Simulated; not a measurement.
# NaSbCs2Cl6, r2SCAN: a self-consistent calculation at fixed positions

Program: an electronic-structure code (development build), plane waves with its own PAW datasets. The cell is a slab in vacuum. It was generated, and needn't be a real material.

## Input

Lengths are in Å, energies in eV and positions fractional. Keys for the starting density, mixing and convergence are left out.

```yaml
crystal:
  lattice:
    - [7.690829, 0.0, 0.0]
    - [3.934244, -6.769834, 0.0]
    - [0.0, 0.0, 21.68345932]
  atoms:
    - { symbol: Na, position: [0.199393, 0.213564, 0.53815006] }
    - { symbol: Sb, position: [0.518484, 0.573797, 0.39200387] }
    - { symbol: Cs, position: [0.53026, 0.547502, 0.60749121] }
    - { symbol: Cs, position: [0.873075, 0.868172, 0.45987711] }
    - { symbol: Cl, position: [0.995045, 0.555032, 0.60799613] }
    - { symbol: Cl, position: [0.34021, 0.385138, 0.4617716] }
    - { symbol: Cl, position: [0.365972, 0.889837, 0.45331406] }
    - { symbol: Cl, position: [0.996854, 0.039969, 0.5995505] }
    - { symbol: Cl, position: [0.505944, 0.061308, 0.60798506] }
    - { symbol: Cl, position: [0.850037, 0.366346, 0.45427791] }
kpoints:
  mp_grid: { grid: [3, 3, 1], shift: [0.0, 0.5, 0.0] }
magnetization:
  spin_polarized: false
scf:
  occupations: { method: fermi_dirac, width: 0.0169 }
  lower_state_search: "off"
hamiltonian:
  pseudopotentials: { kind: paw }
  xc: r2scan
efield:
  axis: 3
  dipole_correction: true
basis:
  ecutwfc: 500
```

## Result

- Free energy: -25872.7621 eV per cell, -2587.2762 eV per atom (its zero depends on the PAW datasets)
- Energy extrapolated to zero smearing: -25872.7467 eV per cell
- Valence electrons: 84
- k-points at the start of the run: 5
- Spin: not polarised

Electrons near each atom are the smooth valence density's integral over a sphere (radii in Å: Na 1.40, Sb 1.40, Cs 1.40, Cl 1.28). The spheres may overlap, only waves up to 11 Å⁻¹ are summed, and the values aren't ionic charges.

| Atom | Electrons |
|---|---|
| Na 1 | 8.31 |
| Sb 2 | 12.76 |
| Cs 3 | 6.66 |
| Cs 4 | 6.66 |
| Cl 5 | 6.10 |
| Cl 6 | 6.13 |
| Cl 7 | 6.15 |
| Cl 8 | 6.09 |
| Cl 9 | 6.10 |
| Cl 10 | 6.12 |

Long-wave Fourier components of the smooth valence density, as its integral over the cell times exp(-iG·r), in electrons:

| h k l | d, Å | Re | Im |
|---|---|---|---|
| 0 0 1 | 21.683 | -71.9 | 3.55 |
| 0 0 2 | 10.842 | 41.6 | -3.54 |
| 0 0 3 | 7.228 | -7.48 | -1.04 |
| 0 1 0 | 6.770 | -9.71 | -1.69 |
| 1 1 0 | 6.725 | 3.88 | -10.6 |
| 1 0 0 | 6.649 | -9.65 | -4.37 |
| 0 1 1 | 6.462 | 12.3 | 9.86 |
| 0 1 -1 | 6.462 | 1.48 | -4.07 |
| 1 1 1 | 6.423 | -5.62 | 0.38 |
| 1 1 -1 | 6.423 | 2.02 | 17.1 |
| 1 0 1 | 6.357 | 8.26 | 12.9 |
| 1 0 -1 | 6.357 | 4.93 | -3.06 |
| 0 1 2 | 5.742 | -8.98 | -16.6 |
| 0 1 -2 | 5.742 | 8.85 | 5.18 |

This state isn't known to be the ground state.
